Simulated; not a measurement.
# Co6MgP4, r2SCAN: a self-consistent calculation at fixed positions

Program: an electronic-structure code (development build), plane waves with its own PAW datasets. The cell is strained, with displaced atoms. It was generated, and needn't be a real material.

## Input

Lengths are in Å, energies in eV and positions fractional. Keys for the starting density, mixing and convergence are left out.

```yaml
crystal:
  lattice:
    - [3.343617, 5.582059, -0.076538]
    - [-3.25425, 5.530462, 0.052553]
    - [-0.06602, -0.007082, 3.369995]
  atoms:
    - { symbol: Co, position: [0.548394, 0.937367, 0.978775] }
    - { symbol: Co, position: [0.940444, 0.510307, 0.003832] }
    - { symbol: Co, position: [0.535508, 0.517563, 0.070567] }
    - { symbol: Co, position: [0.186443, 0.644591, 0.501042] }
    - { symbol: Co, position: [0.601598, 0.195403, 0.492236] }
    - { symbol: Co, position: [0.19612, 0.18333, 0.514367] }
    - { symbol: Mg, position: [0.996166, 0.009867, 0.99981] }
    - { symbol: P, position: [0.827267, 0.367349, 0.477659] }
    - { symbol: P, position: [0.289329, 0.852811, 0.455174] }
    - { symbol: P, position: [0.81215, 0.806131, 0.521569] }
    - { symbol: P, position: [0.341784, 0.363381, 0.953775] }
kpoints:
  mp_grid: { grid: [3, 3, 5], shift: [0.5, 0.5, 0.0] }
magnetization:
  spin_polarized: false
scf:
  occupations: { method: methfessel_paxton, width: 0.0343 }
  lower_state_search: "off"
hamiltonian:
  pseudopotentials: { kind: paw }
  xc: r2scan
basis:
  ecutwfc: 500
```

## Result

- Free energy: -35754.1037 eV per cell, -3250.3731 eV per atom (its zero depends on the PAW datasets)
- Energy extrapolated to zero smearing: -35754.1031 eV per cell
- Valence electrons: 132
- k-points at the start of the run: 23
- Spin: not polarised

Electrons near each atom are the smooth valence density's integral over a sphere (radii in Å: Co 1.39, Mg 1.40, P 1.39). The spheres may overlap, only waves up to 11 Å⁻¹ are summed, and the values aren't ionic charges.

| Atom | Electrons |
|---|---|
| Co 1 | 17.12 |
| Co 2 | 17.43 |
| Co 3 | 17.52 |
| Co 4 | 18.06 |
| Co 5 | 17.53 |
| Co 6 | 17.72 |
| Mg 7 | 9.48 |
| P 8 | 5.59 |
| P 9 | 6.67 |
| P 10 | 5.30 |
| P 11 | 5.76 |

Long-wave Fourier components of the smooth valence density, as its integral over the cell times exp(-iG·r), in electrons:

| h k l | d, Å | Re | Im |
|---|---|---|---|
| 1 0 0 | 5.710 | -7.72 | -5.73 |
| 0 1 0 | 5.631 | -7.13 | -7.51 |
| 1 1 0 | 5.556 | -6.03 | 5.85 |
| 0 0 1 | 3.368 | 1.62 | -3.64 |
| 1 -1 0 | 3.297 | -12.0 | -4.21 |
| 2 1 0 | 3.251 | -10.1 | -10.4 |
| 1 2 0 | 3.208 | -15.3 | 4.73 |
| 1 0 -1 | 2.947 | -7.41 | 19.9 |
| 0 1 1 | 2.931 | -7.77 | 23.8 |
| 1 1 -1 | 2.885 | -6.50 | -11.8 |
| 1 1 1 | 2.875 | -9.71 | -27.8 |
| 1 0 1 | 2.857 | -2.74 | 27.9 |
| 2 0 0 | 2.855 | 18.4 | -27.6 |
| 0 1 -1 | 2.851 | -8.94 | 9.64 |

This state isn't known to be the ground state.
